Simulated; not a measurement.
# Er2Ag4Ho4, PBE +U: a self-consistent calculation at fixed positions

Program: an electronic-structure code (development build), plane waves with its own PAW datasets. The cell is a known structure type with other elements put in, at an estimated volume. It was generated, and needn't be a real material.

## Input

Lengths are in Å, energies in eV and positions fractional. Keys for the starting density, mixing and convergence are left out.

```yaml
crystal:
  lattice:
    - [2.25691181, 6.77073644, -5.9366605]
    - [4.51382463, 0.0, 0.0]
    - [-2.25691181, 2.25691282, 5.9366605]
  atoms:
    - { symbol: Er, position: [0.0, 0.0, 0.0], spin: 3.0 }
    - { symbol: Er, position: [0.5, 0.0, 0.5], spin: -3.0 }
    - { symbol: Ag, position: [0.125, 0.25, 0.625] }
    - { symbol: Ag, position: [0.625, 0.25, 0.125] }
    - { symbol: Ag, position: [0.375, 0.75, 0.875] }
    - { symbol: Ag, position: [0.875, 0.75, 0.375] }
    - { symbol: Ho, position: [0.3125, 0.375, 0.0625], spin: 4.0 }
    - { symbol: Ho, position: [0.8125, 0.375, 0.5625], spin: -4.0 }
    - { symbol: Ho, position: [0.1875, 0.625, 0.4375], spin: 4.0 }
    - { symbol: Ho, position: [0.6875, 0.625, 0.9375], spin: -4.0 }
kpoints:
  mp_grid: { grid: [2, 4, 3], shift: [0.5, 0.5, 0.0] }
magnetization:
  spin_polarized: true
scf:
  occupations: { method: fermi_dirac, width: 0.0157 }
hamiltonian:
  pseudopotentials: { kind: paw }
  xc: pbe
  hubbard:
    projectors: all-electron-ortho-atomic
    sites:
      - { species: Er, l: f, u_eff: 6.97 }
      - { species: Ho, l: f, u_eff: 3.04 }
basis:
  ecutwfc: 420
```

## Result

- Free energy: -99806.6342 eV per cell, -9980.6634 eV per atom (its zero depends on the PAW datasets)
- Energy extrapolated to zero smearing: -99806.6282 eV per cell
- Valence electrons: 204
- k-points at the start of the run: 12
- Spin: collinear

Electrons near each atom are the smooth valence density's integral over a sphere (radii in Å: Er 1.40, Ag 1.40, Ho 1.40). The spheres may overlap, only waves up to 11 Å⁻¹ are summed, and the values aren't ionic charges. The spin moments are the program's own, from other spheres that don't overlap.

| Atom | Electrons | Spin moment, μB |
|---|---|---|
| Er 1 | 20.02 | 2.05 |
| Er 2 | 20.02 | -2.05 |
| Ag 3 | 18.31 | 0.01 |
| Ag 4 | 18.31 | -0.01 |
| Ag 5 | 18.31 | 0.01 |
| Ag 6 | 18.31 | -0.01 |
| Ho 7 | 19.12 | 3.68 |
| Ho 8 | 19.12 | -3.68 |
| Ho 9 | 19.12 | 3.68 |
| Ho 10 | 19.12 | -3.68 |

Long-wave Fourier components of the smooth valence density, as its integral over the cell times exp(-iG·r), in electrons:

| h k l | d, Å | Re | Im |
|---|---|---|---|
| 1 0 -1 | 5.937 | -29.2 | 0.00 |
| 1 0 1 | 4.219 | -11.3 | 0.00 |
| 0 1 0 | 4.219 | -11.3 | 0.00 |
| 1 1 -1 | 4.219 | -11.3 | 0.00 |
| 2 0 0 | 4.219 | -11.3 | 0.00 |
| 1 -1 1 | 3.192 | 33.7 | 0.00 |
| 2 1 0 | 3.192 | 33.8 | 0.00 |
| 0 0 2 | 2.976 | 67.1 | 0.00 |
| 2 1 -2 | 2.976 | 67.1 | 0.00 |
| 1 -1 -1 | 2.976 | 67.1 | 0.00 |
| 3 0 -1 | 2.976 | 67.1 | 0.00 |
| 2 0 -2 | 2.968 | 25.6 | 0.00 |
| 0 1 -2 | 2.811 | 75.7 | 0.00 |
| 1 1 1 | 2.811 | 75.7 | 0.00 |

This state isn't known to be the ground state. An open f shell has many self-consistent states, and a run often ends in a higher one.
